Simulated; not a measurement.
# Sn4Fe4, r2SCAN: a self-consistent calculation at fixed positions

Program: an electronic-structure code (development build), plane waves with its own PAW datasets. The cell is a known structure type with other elements put in, then strained and with its atoms displaced. It was generated, and needn't be a real material.

## Input

Lengths are in Å, energies in eV and positions fractional. Keys for the starting density, mixing and convergence are left out.

```yaml
crystal:
  lattice:
    - [5.199412, 0.052181, 0.100168]
    - [0.052181, 5.136186, 0.020752]
    - [0.100168, 0.020752, 5.249426]
  atoms:
    - { symbol: Sn, position: [0.840214, 0.864112, 0.837633] }
    - { symbol: Sn, position: [0.646427, 0.148629, 0.355973] }
    - { symbol: Sn, position: [0.34067, 0.687263, 0.17202] }
    - { symbol: Sn, position: [0.144838, 0.34599, 0.651109] }
    - { symbol: Fe, position: [0.136361, 0.119293, 0.146754] }
    - { symbol: Fe, position: [0.37842, 0.866492, 0.632699] }
    - { symbol: Fe, position: [0.653466, 0.383024, 0.867566] }
    - { symbol: Fe, position: [0.874142, 0.62893, 0.389603] }
kpoints:
  mp_grid: { grid: [4, 4, 4], shift: [0.5, 0.5, 0.0] }
magnetization:
  spin_polarized: false
scf:
  occupations: { method: fermi_dirac }
  lower_state_search: "off"
hamiltonian:
  pseudopotentials: { kind: paw }
  xc: r2scan
basis:
  ecutwfc: 500
```

## Result

- Free energy: -42091.8780 eV per cell, -5261.4848 eV per atom (its zero depends on the PAW datasets)
- Energy extrapolated to zero smearing: -42091.7144 eV per cell
- Valence electrons: 120
- k-points at the start of the run: 32
- Spin: not polarised

Electrons near each atom are the smooth valence density's integral over a sphere (radii in Å: Sn 1.40, Fe 1.40). The spheres may overlap, only waves up to 11 Å⁻¹ are summed, and the values aren't ionic charges.

| Atom | Electrons |
|---|---|
| Sn 1 | 12.37 |
| Sn 2 | 12.37 |
| Sn 3 | 12.41 |
| Sn 4 | 12.37 |
| Fe 5 | 15.57 |
| Fe 6 | 15.65 |
| Fe 7 | 15.47 |
| Fe 8 | 15.61 |

Long-wave Fourier components of the smooth valence density, as the integral over the cell of the density times exp(-iG·r), in electrons:

| h k l | d, Å | Re | Im |
|---|---|---|---|
| 0 0 1 | 5.246 | -4.68 | 0.58 |
| 1 0 0 | 5.196 | 1.01 | 1.29 |
| 0 1 0 | 5.135 | 2.95 | 2.22 |
| 1 0 1 | 3.764 | -5.15 | -6.06 |
| 1 1 0 | 3.689 | -0.55 | -12.1 |
| 0 1 1 | 3.683 | 1.79 | -10.1 |
| 0 1 -1 | 3.656 | 1.22 | -4.50 |
| 1 0 -1 | 3.623 | 4.80 | 6.73 |
| 1 -1 0 | 3.616 | -3.94 | -7.64 |
| 1 1 1 | 3.065 | 22.1 | -3.81 |
| 1 -1 1 | 3.008 | 16.9 | -0.25 |
| 1 1 -1 | 2.973 | 21.6 | -0.93 |
| 1 -1 -1 | 2.948 | 20.8 | -1.31 |
| 0 0 2 | 2.623 | -14.1 | 0.81 |

This state isn't known to be the ground state. Spin polarisation was switched off, and a magnetic state may lie much lower.
